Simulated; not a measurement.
# O4Na6Ag2, PBE: a self-consistent calculation at fixed positions

Program: an electronic-structure code (development build), plane waves with its own PAW datasets. The cell matches entry 1509475 of the Crystallography Open Database, at 1.050 times its volume per atom.

## Input

Lengths are in Å, energies in eV and positions fractional. Keys for the starting density, mixing and convergence are left out.

```yaml
crystal:
  lattice:
    - [0.0, 0.0, 6.022215]
    - [5.551698, 0.0, 0.0]
    - [2.775849, 5.551698, -3.011108]
  atoms:
    - { symbol: O, position: [0.1344, 0.1391, 0.2688] }
    - { symbol: O, position: [0.8656, 0.8609, 0.7312] }
    - { symbol: O, position: [0.3656, 0.4079, 0.7312] }
    - { symbol: O, position: [0.6344, 0.5921, 0.2688] }
    - { symbol: Na, position: [0.25, 0.5, 0.0] }
    - { symbol: Na, position: [0.75, 0.5, 0.0] }
    - { symbol: Ag, position: [0.0, 0.0, 0.0] }
    - { symbol: Ag, position: [0.5, 0.0, 0.0] }
    - { symbol: Na, position: [0.4905, 0.7595, 0.481] }
    - { symbol: Na, position: [0.0095, 0.2405, 0.519] }
    - { symbol: Na, position: [0.5095, 0.2405, 0.519] }
    - { symbol: Na, position: [0.9905, 0.7595, 0.481] }
kpoints:
  mp_grid: { grid: [4, 4, 3], shift: [0.5, 0.5, 0.0] }
magnetization:
  spin_polarized: false
scf:
  occupations: { method: fermi_dirac }
  lower_state_search: "off"
hamiltonian:
  pseudopotentials: { kind: paw }
  xc: pbe
basis:
  ecutwfc: 420
```

## Result

- Free energy: -26371.8561 eV per cell, -2197.6547 eV per atom (its zero depends on the PAW datasets)
- Energy extrapolated to zero smearing: -26371.8560 eV per cell
- Valence electrons: 116
- k-points at the start of the run: 24
- Spin: not polarised

Electrons near each atom are the smooth valence density's integral over a sphere (radii in Å: O 0.95, Na 1.40, Ag 1.40). The spheres may overlap, only waves up to 11 Å⁻¹ are summed, and the values aren't ionic charges.

| Atom | Electrons |
|---|---|
| O 1 | 5.56 |
| O 2 | 5.56 |
| O 3 | 5.56 |
| O 4 | 5.56 |
| Na 5 | 8.37 |
| Na 6 | 8.37 |
| Ag 7 | 18.12 |
| Ag 8 | 18.12 |
| Na 9 | 8.41 |
| Na 10 | 8.41 |
| Na 11 | 8.41 |
| Na 12 | 8.41 |

Long-wave Fourier components of the smooth valence density, as its integral over the cell times exp(-iG·r), in electrons:

| h k l | d, Å | Re | Im |
|---|---|---|---|
| 0 0 1 | 5.552 | 14.9 | 0.00 |
| 0 1 0 | 4.966 | 16.4 | 0.00 |
| 0 1 1 | 4.966 | 16.4 | 0.00 |
| 1 1 1 | 3.289 | -19.1 | 0.00 |
| 1 1 -1 | 3.289 | 19.1 | 0.00 |
| 1 -1 0 | 3.289 | 19.1 | 0.00 |
| 1 -1 -2 | 3.289 | -19.1 | 0.00 |
| 0 1 2 | 3.079 | 9.69 | 0.00 |
| 0 1 -1 | 3.079 | 9.69 | 0.00 |
| 2 0 -1 | 3.011 | 3.28 | 0.00 |
| 0 0 2 | 2.776 | 45.2 | 0.00 |
| 0 2 1 | 2.776 | 46.2 | 0.00 |
| 2 0 0 | 2.647 | 33.2 | 0.00 |
| 2 0 -2 | 2.647 | 33.2 | 0.00 |

This state isn't known to be the ground state.
